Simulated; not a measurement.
# B4P2O10, r2SCAN: a self-consistent calculation at fixed positions

Program: an electronic-structure code (development build), plane waves with its own PAW datasets. The cell is a known structure type with other elements put in, then strained and with its atoms displaced. It was generated, and needn't be a real material.

## Input

Lengths are in Å, energies in eV and positions fractional. Keys for the starting density, mixing and convergence are left out.

```yaml
crystal:
  lattice:
    - [-0.000807, -0.042532, 4.730975]
    - [3.838274, -5.000525, 2.409836]
    - [3.903355, 5.049903, -2.411148]
  atoms:
    - { symbol: B, position: [0.876181, 0.334531, 0.020994] }
    - { symbol: B, position: [0.160615, 0.632633, 0.935347] }
    - { symbol: B, position: [0.843299, 0.945216, 0.613794] }
    - { symbol: B, position: [0.167603, 0.06479, 0.374597] }
    - { symbol: P, position: [0.431611, 0.111962, 0.857891] }
    - { symbol: P, position: [0.658459, 0.857275, 0.124256] }
    - { symbol: O, position: [0.172341, 0.353977, 0.961739] }
    - { symbol: O, position: [0.610839, 0.645456, 0.045784] }
    - { symbol: O, position: [0.185309, 0.042082, 0.622686] }
    - { symbol: O, position: [0.609372, 0.958139, 0.368541] }
    - { symbol: O, position: [0.720211, 0.161127, 0.852284] }
    - { symbol: O, position: [0.992272, 0.841633, 0.123797] }
    - { symbol: O, position: [0.997379, 0.315879, 0.31148] }
    - { symbol: O, position: [0.009235, 0.689409, 0.697583] }
    - { symbol: O, position: [0.381048, 0.994599, 0.982433] }
    - { symbol: O, position: [0.54245, 0.48103, 0.5112] }
kpoints:
  mp_grid: { grid: [4, 3, 3], shift: [0.5, 0.0, 0.0] }
magnetization:
  spin_polarized: false
scf:
  occupations: { method: fermi_dirac, width: 0.0763 }
  lower_state_search: "off"
hamiltonian:
  pseudopotentials: { kind: paw }
  xc: r2scan
basis:
  ecutwfc: 500
```

## Result

- Free energy: -7807.8207 eV per cell, -487.9888 eV per atom (its zero depends on the PAW datasets)
- Energy extrapolated to zero smearing: -7807.7107 eV per cell
- Valence electrons: 82
- k-points at the start of the run: 18
- Spin: not polarised

Electrons near each atom are the smooth valence density's integral over a sphere (radii in Å: B 1.15, P 1.39, O 0.95). The spheres may overlap, only waves up to 11 Å⁻¹ are summed, and the values aren't ionic charges.

| Atom | Electrons |
|---|---|
| B 1 | 2.92 |
| B 2 | 2.57 |
| B 3 | 2.51 |
| B 4 | 2.43 |
| P 5 | 8.86 |
| P 6 | 10.01 |
| O 7 | 5.77 |
| O 8 | 6.03 |
| O 9 | 5.81 |
| O 10 | 5.84 |
| O 11 | 5.99 |
| O 12 | 5.91 |
| O 13 | 5.46 |
| O 14 | 5.54 |
| O 15 | 6.23 |
| O 16 | 5.24 |

Long-wave Fourier components of the smooth valence density, as its integral over the cell times exp(-iG·r), in electrons:

| h k l | d, Å | Re | Im |
|---|---|---|---|
| 0 0 1 | 6.161 | 11.7 | 1.95 |
| 0 1 0 | 6.085 | 11.6 | -0.34 |
| 0 1 -1 | 5.003 | -2.34 | 1.21 |
| 1 1 -1 | 4.307 | -0.58 | -3.14 |
| 1 0 0 | 4.247 | 2.21 | 1.10 |
| 1 0 -1 | 4.037 | -6.42 | -1.38 |
| 1 1 0 | 4.036 | -8.20 | -2.73 |
| 0 1 1 | 3.871 | 3.13 | 2.15 |
| 1 1 -2 | 3.176 | 1.12 | -1.27 |
| 1 2 -1 | 3.155 | 1.57 | 0.18 |
| 1 0 1 | 3.128 | 3.93 | -0.48 |
| 1 -1 0 | 3.108 | 1.38 | -0.69 |
| 0 0 2 | 3.080 | 9.73 | 0.58 |
| 0 1 -2 | 3.078 | -20.4 | -1.19 |

This state isn't known to be the ground state.
